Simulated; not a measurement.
# I6C2H2, a composed functional: a self-consistent calculation at fixed positions

Program: an electronic-structure code (development build), plane waves with its own PAW datasets. The cell is strained, with displaced atoms. It was generated, and needn't be a real material.

## Input

Lengths are in Å, energies in eV and positions fractional. Keys for the starting density, mixing and convergence are left out.

```yaml
crystal:
  lattice:
    - [3.426641, 5.937444, -0.003003]
    - [-3.399982, 5.922053, -0.008169]
    - [0.005695, -0.007111, 7.500966]
  atoms:
    - { symbol: I, position: [0.353202, 0.686691, 0.99846] }
    - { symbol: I, position: [0.314129, 0.045775, 0.497122] }
    - { symbol: I, position: [0.950644, 0.360383, 0.999181] }
    - { symbol: I, position: [0.647129, 0.307192, 0.499738] }
    - { symbol: I, position: [0.690309, 0.951371, 0.998793] }
    - { symbol: I, position: [0.048163, 0.641834, 0.495844] }
    - { symbol: C, position: [0.666178, 0.66562, 0.09422] }
    - { symbol: C, position: [0.330261, 0.336724, 0.59047] }
    - { symbol: H, position: [0.669268, 0.659788, 0.240148] }
    - { symbol: H, position: [0.32974, 0.338248, 0.739543] }
kpoints:
  mp_grid: { grid: [3, 3, 3], shift: [0.5, 0.5, 0.5] }
magnetization:
  spin_polarized: false
scf:
  occupations: { method: fermi_dirac }
  lower_state_search: "off"
hamiltonian:
  pseudopotentials: { kind: paw }
  xc: { exchange: rpbe, correlation: pbe }
basis:
  ecutwfc: 420
```

## Result

- Free energy: -45665.4582 eV per cell, -4566.5458 eV per atom (its zero depends on the PAW datasets)
- Energy extrapolated to zero smearing: -45665.4581 eV per cell
- Valence electrons: 112
- k-points at the start of the run: 14
- Spin: not polarised

Electrons near each atom are the smooth valence density's integral over a sphere (radii in Å: I 1.40, C 1.06, H 0.66). The spheres may overlap, only waves up to 11 Å⁻¹ are summed, and the values aren't ionic charges.

| Atom | Electrons |
|---|---|
| I 1 | 15.09 |
| I 2 | 15.12 |
| I 3 | 15.13 |
| I 4 | 15.10 |
| I 5 | 15.11 |
| I 6 | 15.13 |
| C 7 | 3.90 |
| C 8 | 3.89 |
| H 9 | 0.87 |
| H 10 | 0.84 |

Long-wave Fourier components of the smooth valence density, as its integral over the cell times exp(-iG·r), in electrons:

| h k l | d, Å | Re | Im |
|---|---|---|---|
| 0 0 1 | 7.501 | -0.04 | -0.43 |
| 1 1 0 | 5.930 | -5.35 | 0.61 |
| 1 0 0 | 5.928 | -5.02 | 0.24 |
| 0 1 0 | 5.905 | -5.74 | 0.19 |
| 1 1 -1 | 4.656 | 4.22 | -16.1 |
| 1 0 1 | 4.652 | 4.14 | 15.8 |
| 1 0 -1 | 4.650 | -3.61 | 16.2 |
| 1 1 1 | 4.647 | -3.83 | -15.4 |
| 0 1 -1 | 4.645 | -4.83 | 16.4 |
| 0 1 1 | 4.635 | 3.55 | 16.4 |
| 0 0 2 | 3.751 | 71.7 | -3.90 |
| 2 1 0 | 3.428 | -23.7 | -0.02 |
| 1 2 0 | 3.414 | -25.5 | -0.06 |
| 1 -1 0 | 3.413 | -26.0 | 0.15 |

This state isn't known to be the ground state.
